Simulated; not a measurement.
# K2N10Ge2Ta2, r2SCAN: a self-consistent calculation at fixed positions

Program: an electronic-structure code (development build), plane waves with its own PAW datasets. The cell is a slab in vacuum. It was generated, and needn't be a real material.

## Input

Lengths are in Å, energies in eV and positions fractional. Keys for the starting density, mixing and convergence are left out.

```yaml
crystal:
  lattice:
    - [7.47853, 0.0, 0.0]
    - [1.739788, -5.614868, 0.0]
    - [0.0, 0.0, 21.56757637]
  atoms:
    - { symbol: K, position: [0.282578, 0.641057, 0.40734337] }
    - { symbol: K, position: [0.875082, 0.131764, 0.50062002] }
    - { symbol: "N", position: [0.483847, 0.599574, 0.59779417] }
    - { symbol: "N", position: [0.935673, 0.788041, 0.56469998] }
    - { symbol: Ge, position: [0.785099, 0.633047, 0.41045684] }
    - { symbol: Ge, position: [0.383679, 0.133793, 0.50000116] }
    - { symbol: "N", position: [0.707524, 0.573011, 0.4914605] }
    - { symbol: "N", position: [0.930432, 0.348309, 0.39411012] }
    - { symbol: "N", position: [0.447426, 0.186083, 0.41860024] }
    - { symbol: "N", position: [0.235818, 0.419307, 0.51399345] }
    - { symbol: Ta, position: [0.194327, 0.704623, 0.58133229] }
    - { symbol: Ta, position: [0.712389, 0.686057, 0.58507217] }
    - { symbol: "N", position: [0.926764, 0.84735, 0.40612369] }
    - { symbol: "N", position: [0.842124, 0.379131, 0.60588989] }
    - { symbol: "N", position: [0.240361, 0.90439, 0.50203978] }
    - { symbol: "N", position: [0.572909, 0.026023, 0.55633672] }
kpoints:
  mp_grid: { grid: [3, 3, 1], shift: [0.5, 0.5, 0.0] }
magnetization:
  spin_polarized: false
scf:
  occupations: { method: fermi_dirac, width: 0.0101 }
  lower_state_search: "off"
hamiltonian:
  pseudopotentials: { kind: paw }
  xc: r2scan
efield:
  axis: 3
  dipole_correction: true
  amplitude: -0.087
basis:
  ecutwfc: 500
```

## Result

- Free energy: -35405.5191 eV per cell, -2212.8449 eV per atom (its zero depends on the PAW datasets)
- Energy extrapolated to zero smearing: -35405.5151 eV per cell
- Valence electrons: 122
- k-points at the start of the run: 5
- Spin: not polarised

Electrons near each atom are the smooth valence density's integral over a sphere (radii in Å: K 1.40, N 1.02, Ge 1.40, Ta 1.40). The spheres may overlap, only waves up to 11 Å⁻¹ are summed, and the values aren't ionic charges.

| Atom | Electrons |
|---|---|
| K 1 | 7.91 |
| K 2 | 8.01 |
| N 3 | 4.75 |
| N 4 | 4.97 |
| Ge 5 | 13.84 |
| Ge 6 | 14.30 |
| N 7 | 4.64 |
| N 8 | 4.54 |
| N 9 | 4.46 |
| N 10 | 4.79 |
| Ta 11 | 11.35 |
| Ta 12 | 12.05 |
| N 13 | 4.46 |
| N 14 | 4.65 |
| N 15 | 4.66 |
| N 16 | 4.75 |

Long-wave Fourier components of the smooth valence density, as its integral over the cell times exp(-iG·r), in electrons:

| h k l | d, Å | Re | Im |
|---|---|---|---|
| 0 0 1 | 21.568 | -108 | 2.10 |
| 0 0 2 | 10.784 | 73.3 | -4.25 |
| 0 0 3 | 7.189 | -30.1 | 6.48 |
| 1 0 0 | 7.144 | 0.03 | 7.54 |
| 1 0 1 | 6.781 | 1.74 | -8.73 |
| 1 0 -1 | 6.781 | 0.51 | -1.19 |
| 1 0 2 | 5.955 | -5.28 | 4.02 |
| 1 0 -2 | 5.955 | -2.66 | -7.30 |
| 0 1 0 | 5.615 | -10.5 | 20.4 |
| 0 1 1 | 5.434 | 1.97 | -15.8 |
| 0 1 -1 | 5.434 | 11.1 | -16.4 |
| 0 0 4 | 5.392 | -6.17 | -8.62 |
| 1 1 0 | 5.230 | -12.0 | -2.03 |
| 1 1 1 | 5.083 | 12.7 | 5.57 |

This state isn't known to be the ground state.
